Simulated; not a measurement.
# RhHFe2Ni6, r2SCAN: a self-consistent calculation at fixed positions

Program: an electronic-structure code (development build), plane waves with its own PAW datasets. The cell is a stack of two films. It was generated, and needn't be a real material.

## Input

Lengths are in Å, energies in eV and positions fractional. Keys for the starting density, mixing and convergence are left out.

```yaml
crystal:
  lattice:
    - [3.120469, -0.05044, -0.000815]
    - [0.05044, -3.226111, 0.063425]
    - [-0.00295, -0.229694, 11.24326]
  atoms:
    - { symbol: Rh, position: [0.688342, 0.257817, 0.050569] }
    - { symbol: H, position: [0.185125, 0.760538, 0.135023] }
    - { symbol: Fe, position: [0.419554, 0.321276, 0.287691] }
    - { symbol: Fe, position: [0.410474, 0.33987, 0.689469] }
    - { symbol: Ni, position: [0.911476, 0.845922, 0.289494] }
    - { symbol: Ni, position: [0.913776, 0.840816, 0.689413] }
    - { symbol: Ni, position: [0.900427, 0.326632, 0.487138] }
    - { symbol: Ni, position: [0.901035, 0.34222, 0.885661] }
    - { symbol: Ni, position: [0.384138, 0.81098, 0.489212] }
    - { symbol: Ni, position: [0.414597, 0.836129, 0.893546] }
kpoints:
  mp_grid: { grid: [6, 6, 2], shift: [0.0, 0.0, 0.0] }
magnetization:
  spin_polarized: false
scf:
  occupations: { method: methfessel_paxton, width: 0.1978 }
  lower_state_search: "off"
hamiltonian:
  pseudopotentials: { kind: paw }
  xc: r2scan
basis:
  ecutwfc: 500
```

## Result

- Free energy: -50464.5517 eV per cell, -5046.4552 eV per atom (its zero depends on the PAW datasets)
- Energy extrapolated to zero smearing: -50464.5495 eV per cell
- Valence electrons: 158
- k-points at the start of the run: 40
- Spin: not polarised

Electrons near each atom are the smooth valence density's integral over a sphere (radii in Å: Rh 1.40, H 0.66, Fe 1.40, Ni 1.38). The spheres may overlap, only waves up to 11 Å⁻¹ are summed, and the values aren't ionic charges.

| Atom | Electrons |
|---|---|
| Rh 1 | 16.43 |
| H 2 | 0.51 |
| Fe 3 | 15.92 |
| Fe 4 | 15.96 |
| Ni 5 | 18.02 |
| Ni 6 | 18.02 |
| Ni 7 | 17.95 |
| Ni 8 | 18.72 |
| Ni 9 | 17.96 |
| Ni 10 | 18.03 |

Long-wave Fourier components of the smooth valence density, as its integral over the cell times exp(-iG·r), in electrons:

| h k l | d, Å | Re | Im |
|---|---|---|---|
| 0 0 1 | 11.237 | -12.1 | 12.6 |
| 0 0 2 | 5.618 | 0.78 | 20.8 |
| 0 0 3 | 3.745 | 6.64 | 17.9 |
| 0 1 0 | 3.223 | 1.85 | -7.09 |
| 0 1 1 | 3.131 | -4.22 | -12.9 |
| 1 0 0 | 3.119 | -0.15 | 12.1 |
| 0 1 -1 | 3.066 | 3.05 | -9.08 |
| 1 0 -1 | 3.007 | -9.15 | 8.59 |
| 1 0 1 | 3.005 | -4.11 | 11.1 |
| 0 1 2 | 2.845 | -8.86 | -8.63 |
| 0 0 4 | 2.809 | 17.9 | 11.8 |
| 0 1 -2 | 2.748 | 0.34 | -8.29 |
| 1 0 -2 | 2.729 | -9.64 | 2.28 |
| 1 0 2 | 2.725 | -2.59 | 5.23 |

This state isn't known to be the ground state.
